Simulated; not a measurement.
# GeS2, HSE06: a self-consistent calculation at fixed positions

Program: an electronic-structure code (development build), plane waves with its own PAW datasets. The system is an isolated atom, molecule or cluster in a periodic box.

## Input

Lengths are in Å, energies in eV and positions fractional. Keys for the starting density, mixing and convergence are left out.

```yaml
crystal:
  lattice:
    - [13.63524, 0.0, 0.0]
    - [0.0, 14.632357, 0.0]
    - [0.0, 0.0, 12.721665]
  atoms:
    - { symbol: Ge, position: [0.532179446, 0.529907928, 0.548816422] }
    - { symbol: S, position: [0.420953822, 0.607731947, 0.451183578] }
    - { symbol: S, position: [0.579046178, 0.392268053, 0.476381155] }
kpoints:
  mp_grid: { grid: [1, 1, 1], shift: [0, 0, 0] }
magnetization:
  spin_polarized: false
scf:
  occupations: { method: cold, width: 0.0577 }
hamiltonian:
  pseudopotentials: { kind: paw }
  xc: hse06
basis:
  ecutwfc: 420
```

## Result

- Free energy: -6097.5214 eV per cell, -2032.5071 eV per atom (its zero depends on the PAW datasets)
- Valence electrons: 26
- k-points at the start of the run: 1
- Spin: not polarised

Electrons near each atom are the smooth valence density's integral over a sphere (radii in Å: Ge 1.40, S 1.32). The spheres may overlap, only waves up to 11 Å⁻¹ are summed, and the values aren't ionic charges.

| Atom | Electrons |
|---|---|
| Ge 1 | 12.61 |
| S 2 | 5.02 |
| S 3 | 5.00 |

Long-wave Fourier components of the smooth valence density, as its integral over the cell times exp(-iG·r), in electrons:

| h k l | d, Å | Re | Im |
|---|---|---|---|
| 0 1 0 | 14.632 | -22.4 | 2.48 |
| 1 0 0 | 13.635 | -23.4 | 2.68 |
| 0 0 1 | 12.722 | -24.1 | 1.39 |
| 1 1 0 | 9.976 | 23.3 | -5.00 |
| 1 -1 0 | 9.976 | 17.5 | -0.18 |
| 0 1 1 | 9.601 | 20.7 | -4.05 |
| 0 1 -1 | 9.601 | 21.0 | -0.34 |
| 1 0 1 | 9.302 | 20.6 | -4.18 |
| 1 0 -1 | 9.302 | 22.9 | -0.95 |
| 1 1 1 | 7.850 | -20.4 | 5.81 |
| 1 1 -1 | 7.850 | -22.9 | 3.40 |
| 1 -1 1 | 7.850 | -15.4 | 3.12 |
| 1 -1 -1 | 7.850 | -17.1 | -2.46 |
| 0 2 0 | 7.316 | 14.1 | -4.54 |

This state isn't known to be the ground state.
